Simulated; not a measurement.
# Li2Bi2, a composed functional: a self-consistent calculation at fixed positions

Program: an electronic-structure code (development build), plane waves with its own PAW datasets. The cell is a known structure type with other elements put in, then strained and with its atoms displaced. It was generated, and needn't be a real material.

## Input

Lengths are in Å, energies in eV and positions fractional. Keys for the starting density, mixing and convergence are left out.

```yaml
crystal:
  lattice:
    - [1.941295, 3.430516, -0.010446]
    - [-1.975822, 3.45045, 0.007998]
    - [-0.025649, -0.001965, 5.464228]
  atoms:
    - { symbol: Li, position: [0.020999, 0.995048, 0.998848] }
    - { symbol: Li, position: [0.009076, 0.037729, 0.514932] }
    - { symbol: Bi, position: [0.32389, 0.346789, 0.237507] }
    - { symbol: Bi, position: [0.626729, 0.679981, 0.738516] }
kpoints:
  mp_grid: { grid: [4, 4, 2], shift: [0, 0, 0] }
magnetization:
  spin_polarized: false
scf:
  occupations: { method: gaussian, width: 0.0243 }
hamiltonian:
  pseudopotentials: { kind: paw }
  xc:
    exchange: pbe
    correlation: pbe
    exx: { coeff: 0.403, omega: 0.278 }
basis:
  ecutwfc: 420
```

## Result

The hybrid ran on the mesh above. Its free energy and density were then corrected to a 5×5×4 mesh, by adding the change that a PBE run showed between the two meshes.

- Free energy: -25214.6231 eV per cell, -6303.6558 eV per atom (its zero depends on the PAW datasets)
- Valence electrons: 36
- k-points at the start of the run: 20
- Spin: not polarised

Electrons near each atom are the smooth valence density's integral over a sphere (radii in Å: Li 1.40, Bi 1.40). The spheres may overlap, only waves up to 11 Å⁻¹ are summed, and the values aren't ionic charges.

| Atom | Electrons |
|---|---|
| Li 1 | 3.32 |
| Li 2 | 3.34 |
| Bi 3 | 12.91 |
| Bi 4 | 12.96 |

Long-wave Fourier components of the smooth valence density, as its integral over the cell times exp(-iG·r), in electrons:

| h k l | d, Å | Re | Im |
|---|---|---|---|
| 0 0 1 | 5.464 | 0.09 | 0.27 |
| 1 1 0 | 3.440 | -3.47 | -1.37 |
| 0 1 0 | 3.419 | -4.95 | 0.35 |
| 1 0 0 | 3.389 | -6.21 | -2.01 |
| 1 1 -1 | 2.912 | -13.8 | 0.24 |
| 1 1 1 | 2.910 | 13.8 | 2.55 |
| 0 1 1 | 2.909 | -13.1 | 0.80 |
| 1 0 -1 | 2.891 | 12.2 | 0.64 |
| 0 1 -1 | 2.888 | 12.9 | -1.75 |
| 1 0 1 | 2.869 | -11.9 | -2.74 |
| 0 0 2 | 2.732 | -10.6 | -2.45 |
| 0 1 2 | 2.143 | 7.81 | -0.21 |
| 1 1 -2 | 2.140 | 7.09 | -0.63 |
| 1 1 2 | 2.139 | 6.96 | 0.07 |

This state isn't known to be the ground state.
